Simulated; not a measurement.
# EuKS2, PBE +U with spin-orbit coupling: a self-consistent calculation at fixed positions

Program: an electronic-structure code (development build), plane waves with its own PAW datasets. The cell is strained, with displaced atoms. It was generated, and needn't be a real material.

## Input

Lengths are in Å, energies in eV and positions fractional. Keys for the starting density, mixing and convergence are left out.

```yaml
crystal:
  lattice:
    - [4.097246, -0.04484, -0.078771]
    - [-2.201379, 1.181755, 7.058523]
    - [2.087456, -3.508258, -0.038112]
  atoms:
    - { symbol: Eu, position: [0.516684, 0.507159, 0.481345], spin: 7, spin_axis: [0.51132, -0.85934, -0.00934] }
    - { symbol: K, position: [0.982888, 0.003852, 0.01225] }
    - { symbol: S, position: [0.223481, 0.701952, 0.245787] }
    - { symbol: S, position: [0.784789, 0.295197, 0.74943] }
kpoints:
  mp_grid: { grid: [5, 3, 5], shift: [0.0, 0.0, 0.5] }
magnetization:
  noncollinear: true
  spin_orbit: true
scf:
  occupations: { method: fermi_dirac }
hamiltonian:
  pseudopotentials: { kind: paw_fr }
  xc: pbe
  hubbard:
    sites: [{ species: Eu, l: f, u_eff: 5.4 }]
    projectors: all-electron-ortho-atomic
basis:
  ecutwfc: 420
```

## Result

- Free energy: -12123.1749 eV per cell, -3030.7937 eV per atom (its zero depends on the PAW datasets)
- Energy extrapolated to zero smearing: -12123.1674 eV per cell
- Valence electrons: 38
- k-points at the start of the run: 75
- Spin: spinor wavefunctions
- Total spin moment of the cell: about (4.9, -3.1, 1.5) μB

Electrons near each atom are the smooth valence density's integral over a sphere (radii in Å: Eu 1.40, K 1.40, S 1.32). The spheres may overlap, only waves up to 11 Å⁻¹ are summed, and the values aren't ionic charges. The spin moments are the program's own, under a smooth weight round each atom that overlaps its neighbours', so an atom can show some of a neighbour's spin and they needn't add up to the total.

| Atom | Electrons | Spin moment (x, y, z), μB |
|---|---|---|
| Eu 1 | 14.72 | 4.75, -3.03, 1.47 |
| K 2 | 7.88 | 0.00, 0.00, 0.00 |
| S 3 | 5.45 | -0.04, 0.03, -0.01 |
| S 4 | 5.41 | -0.05, 0.03, -0.02 |

Eigenvalues of the Hubbard occupation matrices (spin and orbital together):

- Eu 1 4f: 0.00 0.00 0.00 0.00 0.01 0.01 0.01 0.18 1.00 1.00 1.00 1.00 1.00 1.00

Long-wave Fourier components of the smooth valence density, as its integral over the cell times exp(-iG·r), in electrons:

| h k l | d, Å | Re | Im |
|---|---|---|---|
| 0 1 0 | 7.016 | -10.1 | 0.43 |
| 1 -1 1 | 3.534 | -4.45 | -0.32 |
| 0 2 0 | 3.508 | 10.8 | -1.36 |
| 0 0 1 | 3.439 | -4.83 | -1.69 |
| 1 0 0 | 3.430 | -3.63 | 1.68 |
| 1 -1 0 | 3.353 | 9.55 | 0.32 |
| 1 0 1 | 3.343 | 9.71 | 0.37 |
| 0 1 -1 | 3.307 | 9.66 | -1.36 |
| 1 -2 1 | 2.998 | 19.6 | 1.22 |
| 0 1 1 | 2.908 | 19.0 | 0.29 |
| 1 1 0 | 2.868 | 18.3 | -1.03 |
| 1 -2 0 | 2.736 | -2.47 | 0.78 |
| 0 2 -1 | 2.683 | -1.53 | 1.92 |
| 1 1 1 | 2.677 | -1.99 | 0.30 |

This state isn't known to be the ground state.
